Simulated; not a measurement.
# KAlF4, a composed functional: a self-consistent calculation at fixed positions

Program: an electronic-structure code (development build), plane waves with its own PAW datasets. The cell is a known structure type with other elements put in, then strained and with its atoms displaced. It was generated, and needn't be a real material.

## Input

Lengths are in Å, energies in eV and positions fractional. Keys for the starting density, mixing and convergence are left out.

```yaml
crystal:
  lattice:
    - [3.666175, 0.005675, -0.000552]
    - [0.005675, 3.719527, -0.015851]
    - [-0.00097, -0.027859, 6.633857]
  atoms:
    - { symbol: K, position: [0.514495, 0.475874, 0.510349] }
    - { symbol: Al, position: [0.006584, 0.990481, 0.008249] }
    - { symbol: F, position: [0.49205, 0.996053, 0.984466] }
    - { symbol: F, position: [0.016245, 0.494075, 0.993838] }
    - { symbol: F, position: [0.996979, 0.996574, 0.282642] }
    - { symbol: F, position: [0.018358, 0.964221, 0.714268] }
kpoints:
  mp_grid: { grid: [5, 5, 3], shift: [0.0, 0.0, 0.5] }
magnetization:
  spin_polarized: false
scf:
  occupations: { method: fermi_dirac }
  lower_state_search: "off"
hamiltonian:
  pseudopotentials: { kind: paw }
  xc: { exchange: rpw86, correlation: vwn5 }
basis:
  ecutwfc: 420
```

## Result

- Free energy: -5446.3730 eV per cell, -907.7288 eV per atom (its zero depends on the PAW datasets)
- Energy extrapolated to zero smearing: -5446.3730 eV per cell
- Valence electrons: 40
- k-points at the start of the run: 38
- Spin: not polarised

Electrons near each atom are the smooth valence density's integral over a sphere (radii in Å: K 1.40, Al 1.40, F 0.96). The spheres may overlap, only waves up to 11 Å⁻¹ are summed, and the values aren't ionic charges.

| Atom | Electrons |
|---|---|
| K 1 | 7.79 |
| Al 2 | 3.82 |
| F 3 | 6.82 |
| F 4 | 6.81 |
| F 5 | 6.75 |
| F 6 | 6.73 |

Long-wave Fourier components of the smooth valence density, as the integral over the cell of the density times exp(-iG·r), in electrons:

| h k l | d, Å | Re | Im |
|---|---|---|---|
| 0 0 1 | 6.634 | 4.77 | 1.33 |
| 0 1 0 | 3.719 | 6.91 | 0.57 |
| 1 0 0 | 3.666 | 6.93 | -1.00 |
| 0 0 2 | 3.317 | 6.78 | 0.57 |
| 0 1 -1 | 3.256 | 4.44 | 0.66 |
| 0 1 1 | 3.233 | 2.22 | 0.27 |
| 1 0 -1 | 3.209 | 2.54 | -0.50 |
| 1 0 1 | 3.208 | 4.09 | -2.02 |
| 1 1 0 | 2.615 | 4.55 | 0.97 |
| 1 -1 0 | 2.607 | 4.18 | -2.22 |
| 0 1 -2 | 2.486 | -13.3 | -2.70 |
| 0 1 2 | 2.465 | -12.5 | -0.82 |
| 1 0 -2 | 2.460 | -12.6 | 0.28 |
| 1 0 2 | 2.459 | -12.9 | -0.20 |

This state isn't known to be the ground state.
